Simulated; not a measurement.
# MoF, a composed functional: a self-consistent calculation at fixed positions

Program: an electronic-structure code (development build), plane waves with its own PAW datasets. The cell is a known structure type with other elements put in, at an estimated volume. It was generated, and needn't be a real material.

## Input

Lengths are in Å, energies in eV and positions fractional. Keys for the starting density, mixing and convergence are left out.

```yaml
crystal:
  lattice:
    - [3.024992, 0.0, 0.0]
    - [-1.512496, 2.61972, 0.0]
    - [0.0, 0.0, 2.994958]
  atoms:
    - { symbol: Mo, position: [0.0, 0.0, 0.0] }
    - { symbol: F, position: [0.3333, 0.6667, 0.5] }
kpoints:
  mp_grid: { grid: [7, 7, 6], shift: [0.0, 0.0, 0.5] }
magnetization:
  spin_polarized: false
scf:
  occupations: { method: fermi_dirac, width: 0.052 }
  lower_state_search: "off"
hamiltonian:
  pseudopotentials: { kind: paw }
  xc: { exchange: { rpw86: 0.22, b88: 0.78 }, correlation: vwn5 }
basis:
  ecutwfc: 420
```

## Result

- Free energy: -5840.8973 eV per cell, -2920.4487 eV per atom (its zero depends on the PAW datasets)
- Energy extrapolated to zero smearing: -5840.8864 eV per cell
- Valence electrons: 21
- k-points at the start of the run: 48
- Spin: not polarised

Electrons near each atom are the smooth valence density's integral over a sphere (radii in Å: Mo 1.40, F 0.96). The spheres may overlap, only waves up to 11 Å⁻¹ are summed, and the values aren't ionic charges.

| Atom | Electrons |
|---|---|
| Mo 1 | 12.64 |
| F 2 | 6.80 |

Long-wave Fourier components of the smooth valence density, as its integral over the cell times exp(-iG·r), in electrons:

| h k l | d, Å | Re | Im |
|---|---|---|---|
| 0 0 1 | 2.995 | 2.49 | 0.00 |
| 0 1 0 | 2.620 | 4.15 | 4.24 |
| 1 0 0 | 2.620 | 4.15 | -4.24 |
| 1 -1 0 | 2.620 | 4.15 | 4.24 |
| 0 1 1 | 1.972 | 6.26 | -3.46 |
| 0 1 -1 | 1.972 | 6.26 | -3.46 |
| 1 0 1 | 1.972 | 6.26 | 3.46 |
| 1 0 -1 | 1.972 | 6.26 | 3.46 |
| 1 -1 1 | 1.972 | 6.26 | -3.46 |
| 1 -1 -1 | 1.972 | 6.26 | -3.46 |
| 1 1 0 | 1.512 | 5.07 | 0.00 |
| 2 -1 0 | 1.512 | 5.07 | 0.00 |
| 1 -2 0 | 1.512 | 5.07 | 0.00 |
| 0 0 2 | 1.498 | 5.14 | 0.00 |

This state isn't known to be the ground state.
